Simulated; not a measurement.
# NaFeO2, a composed functional: a self-consistent calculation at fixed positions

Program: an electronic-structure code (development build), plane waves with its own PAW datasets. The cell matches entry 1010644 of the Crystallography Open Database, at 0.995 times its volume per atom.

## Input

Lengths are in Å, energies in eV and positions fractional. Keys for the starting density, mixing and convergence are left out.

```yaml
crystal:
  lattice:
    - [5.58148442, 0.0, 0.0]
    - [4.76762611, 2.90218219, 0.0]
    - [4.76762611, 1.33698019, 2.57588002]
  atoms:
    - { symbol: Na, position: [0.0, 0.0, 0.0] }
    - { symbol: Fe, position: [0.5, 0.5, 0.5], spin: 4.0 }
    - { symbol: O, position: [0.222, 0.222, 0.222] }
    - { symbol: O, position: [0.778, 0.778, 0.778] }
kpoints:
  mp_grid: { grid: [7, 7, 7], shift: [0, 0, 0] }
magnetization:
  spin_polarized: true
scf:
  occupations: { method: fermi_dirac, width: 0.0233 }
hamiltonian:
  pseudopotentials: { kind: paw }
  xc: { exchange: pbesol, correlation: pbesol, exx: { coeff: 0.275 } }
basis:
  ecutwfc: 420
```

## Result

- Free energy: -7064.0903 eV per cell, -1766.0226 eV per atom (its zero depends on the PAW datasets)
- Energy extrapolated to zero smearing: -7064.0903 eV per cell
- Valence electrons: 37
- k-points at the start of the run: 44
- Spin: collinear
- Total spin moment of the cell: about 5.0 μB

Electrons near each atom are the smooth valence density's integral over a sphere (radii in Å: Na 1.40, Fe 1.40, O 0.95). The spheres may overlap, only waves up to 11 Å⁻¹ are summed, and the values aren't ionic charges. The spin moments are the program's own, from other spheres that don't overlap.

| Atom | Electrons | Spin moment, μB |
|---|---|---|
| Na 1 | 8.41 | 0.01 |
| Fe 2 | 16.38 | 4.00 |
| O 3 | 5.82 | 0.30 |
| O 4 | 5.82 | 0.30 |

Long-wave Fourier components of the smooth valence density, as its integral over the cell times exp(-iG·r), in electrons:

| h k l | d, Å | Re | Im |
|---|---|---|---|
| 1 1 1 | 5.303 | -11.6 | 0.00 |
| 2 2 2 | 2.652 | 12.5 | 0.00 |
| 0 0 1 | 2.576 | -2.49 | 0.00 |
| 0 1 0 | 2.576 | -2.49 | 0.00 |
| 1 0 0 | 2.576 | -2.49 | 0.00 |
| 0 1 1 | 2.480 | 8.63 | 0.00 |
| 1 0 1 | 2.480 | 8.63 | 0.00 |
| 1 1 0 | 2.480 | 8.63 | 0.00 |
| 1 1 2 | 2.182 | 19.9 | 0.00 |
| 1 2 1 | 2.182 | 19.9 | 0.00 |
| 2 1 1 | 2.182 | 19.9 | 0.00 |
| 1 2 2 | 2.018 | 1.69 | 0.00 |
| 2 1 2 | 2.018 | 1.69 | 0.00 |
| 2 2 1 | 2.018 | 1.69 | 0.00 |

This state isn't known to be the ground state.
